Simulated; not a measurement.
# SeSc, r2SCAN0: a self-consistent calculation at fixed positions

Program: an electronic-structure code (development build), plane waves with its own PAW datasets. The cell is a known structure type with other elements put in, then strained and with its atoms displaced. It was generated, and needn't be a real material.

## Input

Lengths are in Å, energies in eV and positions fractional. Keys for the starting density, mixing and convergence are left out.

```yaml
crystal:
  lattice:
    - [-0.083512, 2.902778, 2.794171]
    - [2.729979, 0.018672, 2.691988]
    - [2.75489, 2.825506, -0.006239]
  atoms:
    - { symbol: Se, position: [0.467944, 0.496635, 0.536492] }
    - { symbol: Sc, position: [0.043146, 0.946957, 0.966697] }
kpoints:
  mp_grid: { grid: [3, 4, 4], shift: [0, 0, 0] }
magnetization:
  spin_polarized: false
scf:
  occupations: { method: fermi_dirac }
hamiltonian:
  pseudopotentials: { kind: paw }
  xc: r2scan0
basis:
  ecutwfc: 500
```

## Result

The hybrid ran on the mesh above. Its free energy and density were then corrected to a 5×6×6 mesh, by adding the change that an r2SCAN run showed between the two meshes.

- Free energy: -7620.4333 eV per cell, -3810.2167 eV per atom (its zero depends on the PAW datasets)
- Valence electrons: 27
- k-points at the start of the run: 26
- Spin: not polarised

Electrons near each atom are the smooth valence density's integral over a sphere (radii in Å: Se 1.40, Sc 1.40). The spheres may overlap, only waves up to 11 Å⁻¹ are summed, and the values aren't ionic charges.

| Atom | Electrons |
|---|---|
| Se 1 | 15.27 |
| Sc 2 | 9.50 |

Long-wave Fourier components of the smooth valence density, as the integral over the cell of the density times exp(-iG·r), in electrons:

| h k l | d, Å | Re | Im |
|---|---|---|---|
| 1 0 0 | 3.328 | -4.87 | -4.22 |
| 0 0 1 | 3.209 | -4.66 | 4.02 |
| 1 1 1 | 3.197 | -5.05 | 1.87 |
| 0 1 0 | 3.168 | -5.17 | 1.93 |
| 1 0 1 | 2.853 | 16.5 | -0.67 |
| 0 1 1 | 2.782 | 15.1 | 0.91 |
| 1 1 0 | 2.744 | 15.7 | 2.60 |
| 1 -1 0 | 2.012 | 11.1 | -0.92 |
| 2 1 1 | 2.012 | 11.8 | 1.52 |
| 1 0 -1 | 1.992 | 10.6 | 1.38 |
| 1 1 2 | 1.972 | 11.0 | 0.04 |
| 0 1 -1 | 1.945 | 11.2 | 2.36 |
| 1 2 1 | 1.917 | 10.5 | 2.25 |
| 2 0 1 | 1.743 | -3.43 | -2.28 |

This state isn't known to be the ground state.
